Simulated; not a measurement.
# Rh8Sn4V4, PBE: a self-consistent calculation at fixed positions

Program: an electronic-structure code (development build), plane waves with its own PAW datasets. The cell matches entry 1522974 of the Crystallography Open Database, at 1.023 times its volume per atom.

## Input

Lengths are in Å, energies in eV and positions fractional. Keys for the starting density, mixing and convergence are left out.

```yaml
crystal:
  lattice:
    - [5.78919, 0.0, 0.0]
    - [0.0, 5.78919, 0.0]
    - [0.0, 0.0, 7.347081]
  atoms:
    - { symbol: Rh, position: [0.0, 0.5, 0.0] }
    - { symbol: Rh, position: [0.0, 0.5, 0.5] }
    - { symbol: Rh, position: [0.5, 0.0, 0.0] }
    - { symbol: Rh, position: [0.5, 0.0, 0.5] }
    - { symbol: Sn, position: [0.25, 0.25, 0.25] }
    - { symbol: Sn, position: [0.25, 0.75, 0.75] }
    - { symbol: Sn, position: [0.75, 0.75, 0.25] }
    - { symbol: Sn, position: [0.75, 0.25, 0.75] }
    - { symbol: V, position: [0.25, 0.25, 0.75] }
    - { symbol: V, position: [0.25, 0.75, 0.25] }
    - { symbol: V, position: [0.75, 0.75, 0.75] }
    - { symbol: V, position: [0.75, 0.25, 0.25] }
    - { symbol: Rh, position: [0.0, 0.0, 0.0] }
    - { symbol: Rh, position: [0.5, 0.5, 0.5] }
    - { symbol: Rh, position: [0.5, 0.5, 0.0] }
    - { symbol: Rh, position: [0.0, 0.0, 0.5] }
kpoints:
  mp_grid: { grid: [3, 3, 3], shift: [0.5, 0.5, 0.0] }
magnetization:
  spin_polarized: false
scf:
  occupations: { method: fermi_dirac }
  lower_state_search: "off"
hamiltonian:
  pseudopotentials: { kind: paw }
  xc: pbe
basis:
  ecutwfc: 420
```

## Result

- Free energy: -86975.8016 eV per cell, -5435.9876 eV per atom (its zero depends on the PAW datasets)
- Energy extrapolated to zero smearing: -86975.4586 eV per cell
- Valence electrons: 244
- k-points at the start of the run: 6
- Spin: not polarised

Electrons near each atom are the smooth valence density's integral over a sphere (radii in Å: Rh 1.40, Sn 1.40, V 1.40). The spheres may overlap, only waves up to 11 Å⁻¹ are summed, and the values aren't ionic charges.

| Atom | Electrons |
|---|---|
| Rh 1 | 16.39 |
| Rh 2 | 16.39 |
| Rh 3 | 16.39 |
| Rh 4 | 16.39 |
| Sn 5 | 12.55 |
| Sn 6 | 12.55 |
| Sn 7 | 12.55 |
| Sn 8 | 12.55 |
| V 9 | 12.16 |
| V 10 | 12.16 |
| V 11 | 12.16 |
| V 12 | 12.16 |
| Rh 13 | 16.39 |
| Rh 14 | 16.39 |
| Rh 15 | 16.39 |
| Rh 16 | 16.39 |

Long-wave Fourier components of the smooth valence density, as its integral over the cell times exp(-iG·r), in electrons:

| h k l | d, Å | Re | Im |
|---|---|---|---|
| 0 0 2 | 3.674 | 23.1 | 0.00 |
| 1 1 1 | 3.576 | 0.00 | 0.05 |
| 1 1 -1 | 3.576 | 0.00 | -0.05 |
| 1 -1 1 | 3.576 | 0.00 | -0.05 |
| 1 -1 -1 | 3.576 | 0.00 | 0.05 |
| 0 2 0 | 2.895 | 19.4 | 0.00 |
| 2 0 0 | 2.895 | 19.4 | 0.00 |
| 0 2 2 | 2.274 | 114 | 0.00 |
| 0 2 -2 | 2.274 | 114 | 0.00 |
| 2 0 2 | 2.274 | 114 | 0.00 |
| 2 0 -2 | 2.274 | 114 | 0.00 |
| 1 1 3 | 2.102 | 0.00 | 1.75 |
| 1 1 -3 | 2.102 | 0.00 | -1.75 |

This state isn't known to be the ground state.
